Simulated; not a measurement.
# In4Zn2As4, r2SCAN: a self-consistent calculation at fixed positions

Program: an electronic-structure code (development build), plane waves with its own PAW datasets. The cell is a known structure type with other elements put in, at an estimated volume. It was generated, and needn't be a real material.

## Input

Lengths are in Å, energies in eV and positions fractional. Keys for the starting density, mixing and convergence are left out.

```yaml
crystal:
  lattice:
    - [4.1478, 0.0, 0.0]
    - [2.0739, -7.930963, 0.0]
    - [0.0, 0.0, -6.862998]
  atoms:
    - { symbol: In, position: [0.30024, 0.39952, 0.4339] }
    - { symbol: In, position: [0.69976, 0.60048, 0.9339] }
    - { symbol: In, position: [0.46813, 0.06374, 0.77097] }
    - { symbol: In, position: [0.53187, 0.93626, 0.27097] }
    - { symbol: Zn, position: [0.09918, 0.80164, 0.60716] }
    - { symbol: Zn, position: [0.90082, 0.19836, 0.10716] }
    - { symbol: As, position: [0.06407, 0.87186, 0.98353] }
    - { symbol: As, position: [0.93593, 0.12814, 0.48353] }
    - { symbol: As, position: [0.32003, 0.35994, 0.99999] }
    - { symbol: As, position: [0.67997, 0.64006, 0.49999] }
kpoints:
  mp_grid: { grid: [5, 3, 3], shift: [0.5, 0.0, 0.5] }
magnetization:
  spin_polarized: false
scf:
  occupations: { method: fermi_dirac }
  lower_state_search: "off"
hamiltonian:
  pseudopotentials: { kind: paw }
  xc: r2scan
basis:
  ecutwfc: 500
```

## Result

- Free energy: -48557.7205 eV per cell, -4855.7720 eV per atom (its zero depends on the PAW datasets)
- Energy extrapolated to zero smearing: -48557.6704 eV per cell
- Valence electrons: 136
- k-points at the start of the run: 16
- Spin: not polarised

Electrons near each atom are the smooth valence density's integral over a sphere (radii in Å: In 1.40, Zn 1.40, As 1.40). The spheres may overlap, only waves up to 11 Å⁻¹ are summed, and the values aren't ionic charges.

| Atom | Electrons |
|---|---|
| In 1 | 11.32 |
| In 2 | 11.32 |
| In 3 | 11.40 |
| In 4 | 11.40 |
| Zn 5 | 11.22 |
| Zn 6 | 11.22 |
| As 7 | 14.07 |
| As 8 | 14.07 |
| As 9 | 14.11 |
| As 10 | 14.11 |

Long-wave Fourier components of the smooth valence density, as its integral over the cell times exp(-iG·r), in electrons:

| h k l | d, Å | Re | Im |
|---|---|---|---|
| 0 1 0 | 7.931 | 11.4 | 0.00 |
| 0 1 1 | 5.190 | -11.1 | -6.58 |
| 0 1 -1 | 5.190 | 11.1 | -6.58 |
| 1 0 0 | 4.013 | 3.32 | 0.00 |
| 1 1 0 | 4.013 | 3.32 | 0.00 |
| 0 2 0 | 3.966 | -2.22 | 0.00 |
| 1 0 1 | 3.464 | 4.31 | -6.01 |
| 1 0 -1 | 3.464 | -4.31 | -6.01 |
| 1 1 1 | 3.464 | -4.31 | 6.01 |
| 1 1 -1 | 3.464 | 4.31 | 6.01 |
| 0 2 1 | 3.433 | 9.31 | 18.5 |
| 0 2 -1 | 3.433 | -9.31 | 18.5 |
| 0 0 2 | 3.432 | 42.4 | 3.64 |
| 1 2 0 | 3.263 | 22.8 | 0.00 |

This state isn't known to be the ground state.
